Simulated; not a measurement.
# OsHf, PBE: a self-consistent calculation at fixed positions

Program: an electronic-structure code (development build), plane waves with its own PAW datasets. The cell is a known structure type with other elements put in, at an estimated volume. It was generated, and needn't be a real material.

## Input

Lengths are in Å, energies in eV and positions fractional. Keys for the starting density, mixing and convergence are left out.

```yaml
crystal:
  lattice:
    - [3.247581, 0.0, 0.0]
    - [0.0, 3.247581, 0.0]
    - [0.0, 0.0, 3.247581]
  atoms:
    - { symbol: Os, position: [0.5, 0.5, 0.5] }
    - { symbol: Hf, position: [0.0, 0.0, 0.0] }
kpoints:
  mp_grid: { grid: [6, 6, 6], shift: [0.5, 0.5, 0.5] }
magnetization:
  spin_polarized: false
scf:
  occupations: { method: fermi_dirac, width: 0.044 }
  lower_state_search: "off"
hamiltonian:
  pseudopotentials: { kind: paw }
  xc: pbe
basis:
  ecutwfc: 420
```

## Result

- Free energy: -27107.2466 eV per cell, -13553.6233 eV per atom (its zero depends on the PAW datasets)
- Energy extrapolated to zero smearing: -27107.2465 eV per cell
- Valence electrons: 42
- k-points at the start of the run: 10
- Spin: not polarised

Electrons near each atom are the smooth valence density's integral over a sphere (radii in Å: Os 1.40, Hf 1.40). The spheres may overlap, only waves up to 11 Å⁻¹ are summed, and the values aren't ionic charges.

| Atom | Electrons |
|---|---|
| Os 1 | 14.95 |
| Hf 2 | 24.21 |

Long-wave Fourier components of the smooth valence density, as its integral over the cell times exp(-iG·r), in electrons:

| h k l | d, Å | Re | Im |
|---|---|---|---|
| 0 0 1 | 3.248 | 8.45 | 0.00 |
| 0 1 0 | 3.248 | 8.45 | 0.00 |
| 1 0 0 | 3.248 | 8.45 | 0.00 |
| 0 1 1 | 2.296 | 20.4 | 0.00 |
| 0 1 -1 | 2.296 | 20.4 | 0.00 |
| 1 0 1 | 2.296 | 20.4 | 0.00 |
| 1 0 -1 | 2.296 | 20.4 | 0.00 |
| 1 1 0 | 2.296 | 20.4 | 0.00 |
| 1 -1 0 | 2.296 | 20.4 | 0.00 |
| 1 1 1 | 1.875 | 6.79 | 0.00 |
| 1 1 -1 | 1.875 | 6.79 | 0.00 |
| 1 -1 1 | 1.875 | 6.79 | 0.00 |
| 1 -1 -1 | 1.875 | 6.79 | 0.00 |
| 0 0 2 | 1.624 | 12.2 | 0.00 |

This state isn't known to be the ground state.
